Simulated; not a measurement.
# GdS2Na, PBEsol: a self-consistent calculation at fixed positions

Program: an electronic-structure code (development build), plane waves with its own PAW datasets. The cell is strained, with displaced atoms. It was generated, and needn't be a real material.

## Input

Lengths are in Å, energies in eV and positions fractional. Keys for the starting density, mixing and convergence are left out.

```yaml
crystal:
  lattice:
    - [3.966557, 0.116905, -0.102043]
    - [-1.882036, 3.429642, -0.031159]
    - [-0.236407, -2.48247, 6.936967]
  atoms:
    - { symbol: Gd, position: [0.945249, 0.952268, 0.000556] }
    - { symbol: S, position: [0.279877, 0.537531, 0.782] }
    - { symbol: S, position: [0.787301, 0.534558, 0.237853] }
    - { symbol: Na, position: [0.466773, 0.918473, 0.472941] }
kpoints:
  mp_grid: { grid: [5, 6, 3], shift: [0.0, 0.0, 0.0] }
magnetization:
  spin_polarized: false
scf:
  occupations: { method: tetrahedron }
  lower_state_search: "off"
hamiltonian:
  pseudopotentials: { kind: paw }
  xc: pbesol
basis:
  ecutwfc: 420
```

## Result

- Free energy: -12472.6590 eV per cell, -3118.1648 eV per atom (its zero depends on the PAW datasets)
- Valence electrons: 39
- k-points at the start of the run: 46
- Spin: not polarised

Electrons near each atom are the smooth valence density's integral over a sphere (radii in Å: Gd 1.40, S 1.32, Na 1.40). The spheres may overlap, only waves up to 11 Å⁻¹ are summed, and the values aren't ionic charges.

| Atom | Electrons |
|---|---|
| Gd 1 | 15.89 |
| S 2 | 5.34 |
| S 3 | 5.34 |
| Na 4 | 8.28 |

Long-wave Fourier components of the smooth valence density, as its integral over the cell times exp(-iG·r), in electrons:

| h k l | d, Å | Re | Im |
|---|---|---|---|
| 0 0 1 | 6.870 | 9.12 | -1.55 |
| 0 1 -1 | 3.458 | 3.70 | 1.29 |
| 1 0 0 | 3.440 | 4.26 | 2.48 |
| 0 0 2 | 3.435 | 12.0 | 3.06 |
| 1 0 -1 | 3.407 | 11.5 | 5.22 |
| 1 -1 0 | 3.326 | 4.55 | 2.56 |
| 0 1 0 | 3.255 | 10.8 | 8.12 |
| 1 -1 1 | 3.176 | 11.9 | -0.17 |
| 0 1 -2 | 2.946 | 21.3 | 3.73 |
| 1 -1 -1 | 2.840 | 20.5 | -2.12 |
| 1 0 1 | 2.826 | 19.9 | 4.40 |
| 1 0 -2 | 2.771 | 1.43 | 4.37 |
| 0 1 1 | 2.603 | 3.36 | -1.03 |
| 1 -1 2 | 2.580 | 1.92 | 0.23 |

This state isn't known to be the ground state.
